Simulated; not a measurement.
# C2Al6N2, PBE: a self-consistent calculation at fixed positions

Program: an electronic-structure code (development build), plane waves with its own PAW datasets. The cell is a crystal's, with a point defect. It was generated, and needn't be a real material.

## Input

Lengths are in Å, energies in eV and positions fractional. Keys for the starting density, mixing and convergence are left out.

```yaml
crystal:
  lattice:
    - [1.755759, 2.686547, 0.002314]
    - [-1.616029, 2.605874, 0.001273]
    - [-0.042299, -1.75563, 12.795556]
  atoms:
    - { symbol: C, position: [0.002413, 0.917743, 0.002924] }
    - { symbol: Al, position: [0.859008, 0.816734, 0.421217] }
    - { symbol: Al, position: [0.14478, 0.240611, 0.574743] }
    - { symbol: Al, position: [0.685336, 0.759006, 0.071918] }
    - { symbol: Al, position: [0.308728, 0.326217, 0.927476] }
    - { symbol: C, position: [0.175557, 0.1219, 0.403589] }
    - { symbol: Al, position: [0.065984, 0.106564, 0.24082] }
    - { symbol: Al, position: [0.947658, 0.95541, 0.757271] }
    - { symbol: "N", position: [0.727941, 0.764585, 0.215402] }
    - { symbol: "N", position: [0.242305, 0.283212, 0.775887] }
kpoints:
  mp_grid: { grid: [6, 6, 2], shift: [0.0, 0.5, 0.0] }
magnetization:
  spin_polarized: false
scf:
  occupations: { method: fermi_dirac }
hamiltonian:
  pseudopotentials: { kind: paw }
  xc: pbe
total_charge: 2
basis:
  ecutwfc: 420
```

## Result

- Free energy: -4513.3003 eV per cell, -451.3300 eV per atom (its zero depends on the PAW datasets)
- Energy extrapolated to zero smearing: -4513.2793 eV per cell
- Valence electrons: 34
- k-points at the start of the run: 36
- Spin: not polarised

Electrons near each atom are the smooth valence density's integral over a sphere (radii in Å: C 1.06, Al 1.40, N 1.02). The spheres may overlap, only waves up to 11 Å⁻¹ are summed, and the values aren't ionic charges.

| Atom | Electrons |
|---|---|
| C 1 | 4.08 |
| Al 2 | 3.28 |
| Al 3 | 1.86 |
| Al 4 | 3.40 |
| Al 5 | 2.83 |
| C 6 | 4.07 |
| Al 7 | 3.17 |
| Al 8 | 3.30 |
| N 9 | 5.12 |
| N 10 | 5.13 |

Long-wave Fourier components of the smooth valence density, as its integral over the cell times exp(-iG·r), in electrons:

| h k l | d, Å | Re | Im |
|---|---|---|---|
| 0 0 1 | 12.797 | 2.86 | -2.36 |
| 0 0 2 | 6.398 | -2.84 | 2.89 |
| 0 0 3 | 4.266 | -0.68 | -3.79 |
| 0 0 4 | 3.199 | 6.51 | 2.32 |
| 1 0 0 | 2.900 | 4.37 | -2.23 |
| 1 0 -1 | 2.875 | -5.06 | 1.93 |
| 1 0 1 | 2.784 | 6.51 | 1.82 |
| 0 1 0 | 2.771 | 3.93 | -0.30 |
| 0 1 -1 | 2.750 | -5.38 | 4.72 |
| 1 0 -2 | 2.718 | -2.01 | -1.71 |
| 0 1 1 | 2.669 | 5.90 | 0.66 |
| 1 1 -1 | 2.637 | 3.01 | 2.45 |
| 1 1 0 | 2.619 | -5.21 | -0.49 |
| 0 1 -2 | 2.612 | -1.45 | -0.21 |

This state isn't known to be the ground state.
